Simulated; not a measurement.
# AgPtFe2S4, r2SCAN: a self-consistent calculation at fixed positions

Program: an electronic-structure code (development build), plane waves with its own PAW datasets. The cell is a crystal's, with a point defect. It was generated, and needn't be a real material.

## Input

Lengths are in Å, energies in eV and positions fractional. Keys for the starting density, mixing and convergence are left out.

```yaml
crystal:
  lattice:
    - [0.014972, 5.440408, -0.02627]
    - [5.396081, 0.014972, -0.016286]
    - [2.721773, 2.753896, -5.47248]
  atoms:
    - { symbol: Ag, position: [0.005983, 0.99352, 0.993799] }
    - { symbol: Pt, position: [0.763537, 0.257722, 0.483192] }
    - { symbol: Fe, position: [0.509937, 0.511049, 0.981765] }
    - { symbol: Fe, position: [0.25873, 0.759718, 0.513129] }
    - { symbol: S, position: [0.363749, 0.419017, 0.740898] }
    - { symbol: S, position: [0.59527, 0.144382, 0.244684] }
    - { symbol: S, position: [0.863576, 0.84877, 0.755904] }
    - { symbol: S, position: [0.149452, 0.630925, 0.253061] }
kpoints:
  mp_grid: { grid: [4, 4, 4], shift: [0.0, 0.0, 0.5] }
magnetization:
  spin_polarized: false
scf:
  occupations: { method: fermi_dirac }
  lower_state_search: "off"
hamiltonian:
  pseudopotentials: { kind: paw }
  xc: r2scan
basis:
  ecutwfc: 500
```

## Result

- Free energy: -32735.3860 eV per cell, -4091.9232 eV per atom (its zero depends on the PAW datasets)
- Energy extrapolated to zero smearing: -32735.2623 eV per cell
- Valence electrons: 93
- k-points at the start of the run: 32
- Spin: not polarised

Electrons near each atom are the smooth valence density's integral over a sphere (radii in Å: Ag 1.40, Pt 1.40, Fe 1.40, S 1.32). The spheres may overlap, only waves up to 11 Å⁻¹ are summed, and the values aren't ionic charges.

| Atom | Electrons |
|---|---|
| Ag 1 | 18.18 |
| Pt 2 | 16.91 |
| Fe 3 | 15.82 |
| Fe 4 | 15.84 |
| S 5 | 5.50 |
| S 6 | 5.46 |
| S 7 | 5.52 |
| S 8 | 5.41 |

Long-wave Fourier components of the smooth valence density, as its integral over the cell times exp(-iG·r), in electrons:

| h k l | d, Å | Re | Im |
|---|---|---|---|
| 0 0 1 | 5.451 | 1.30 | 1.81 |
| 1 0 1 | 4.886 | 3.44 | -0.15 |
| 1 0 0 | 4.849 | 1.66 | -0.02 |
| 0 1 1 | 4.848 | -1.86 | 0.67 |
| 0 1 0 | 4.825 | 0.76 | 1.98 |
| 1 1 1 | 3.842 | 1.81 | 2.69 |
| 1 -1 0 | 3.821 | 1.51 | -0.42 |
| 1 1 2 | 3.157 | 47.2 | -11.2 |
| 1 -1 1 | 3.132 | 46.1 | 11.4 |
| 1 -1 -1 | 3.125 | 48.3 | -14.1 |
| 1 1 0 | 3.124 | 47.5 | 6.47 |
| 1 0 2 | 3.035 | -2.06 | -0.54 |
| 0 1 2 | 3.022 | 6.08 | -0.42 |
| 1 0 -1 | 3.009 | -0.31 | 1.45 |

This state isn't known to be the ground state.
